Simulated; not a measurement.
# K2S4Lu2, a composed functional: a self-consistent calculation at fixed positions

Program: an electronic-structure code (development build), plane waves with its own PAW datasets. The cell is a known structure type with other elements put in, then strained and with its atoms displaced. It was generated, and needn't be a real material.

## Input

Lengths are in Å, energies in eV and positions fractional. Keys for the starting density, mixing and convergence are left out.

```yaml
crystal:
  lattice:
    - [3.389717, 0.010122, -0.051473]
    - [-1.686092, 2.931891, 0.027366]
    - [-0.252038, 0.009215, 16.903536]
  atoms:
    - { symbol: K, position: [0.958056, 0.892125, 0.97589] }
    - { symbol: K, position: [0.949043, 0.070092, 0.480218] }
    - { symbol: S, position: [0.361827, 0.755389, 0.158155] }
    - { symbol: S, position: [0.727983, 0.339435, 0.651529] }
    - { symbol: S, position: [0.256126, 0.638272, 0.335404] }
    - { symbol: S, position: [0.667832, 0.293911, 0.833474] }
    - { symbol: Lu, position: [0.966292, 0.025956, 0.256907] }
    - { symbol: Lu, position: [0.989446, 0.996043, 0.732333] }
kpoints:
  mp_grid: { grid: [6, 6, 1], shift: [0.0, 0.5, 0.5] }
magnetization:
  spin_polarized: false
scf:
  occupations: { method: fermi_dirac }
  lower_state_search: "off"
hamiltonian:
  pseudopotentials: { kind: paw }
  xc:
    exchange: { pbe: { weight: 1.0, kappa: 1.151, mu: 0.2194 } }
    correlation: { pbe: { weight: 1.0, beta: 0.0452 } }
basis:
  ecutwfc: 420
```

## Result

- Free energy: -36231.1039 eV per cell, -4528.8880 eV per atom (its zero depends on the PAW datasets)
- Energy extrapolated to zero smearing: -36231.1002 eV per cell
- Valence electrons: 92
- k-points at the start of the run: 18
- Spin: not polarised

Electrons near each atom are the smooth valence density's integral over a sphere (radii in Å: K 1.40, S 1.32, Lu 1.40). The spheres may overlap, only waves up to 11 Å⁻¹ are summed, and the values aren't ionic charges.

| Atom | Electrons |
|---|---|
| K 1 | 7.87 |
| K 2 | 7.89 |
| S 3 | 5.50 |
| S 4 | 5.79 |
| S 5 | 5.84 |
| S 6 | 5.54 |
| Lu 7 | 23.60 |
| Lu 8 | 23.53 |

Long-wave Fourier components of the smooth valence density, as its integral over the cell times exp(-iG·r), in electrons:

| h k l | d, Å | Re | Im |
|---|---|---|---|
| 0 0 1 | 16.898 | -4.05 | 0.00 |
| 0 0 2 | 8.449 | -40.4 | 0.62 |
| 0 0 3 | 5.633 | 9.54 | 1.97 |
| 0 0 4 | 4.224 | 38.2 | 10.4 |
| 0 0 5 | 3.380 | -13.2 | -1.79 |
| 1 0 0 | 2.943 | 39.9 | 7.88 |
| 0 1 0 | 2.937 | 38.6 | -1.48 |
| 1 -1 0 | 2.928 | 33.1 | 8.21 |
| 1 0 -1 | 2.912 | 1.73 | -1.12 |
| 1 -1 -1 | 2.898 | -13.5 | -7.11 |
| 0 1 1 | 2.894 | 2.07 | 5.40 |
| 0 1 -1 | 2.893 | -5.76 | 5.80 |
| 1 0 1 | 2.887 | -9.27 | -0.13 |
| 1 -1 1 | 2.872 | 10.4 | -4.21 |

This state isn't known to be the ground state.
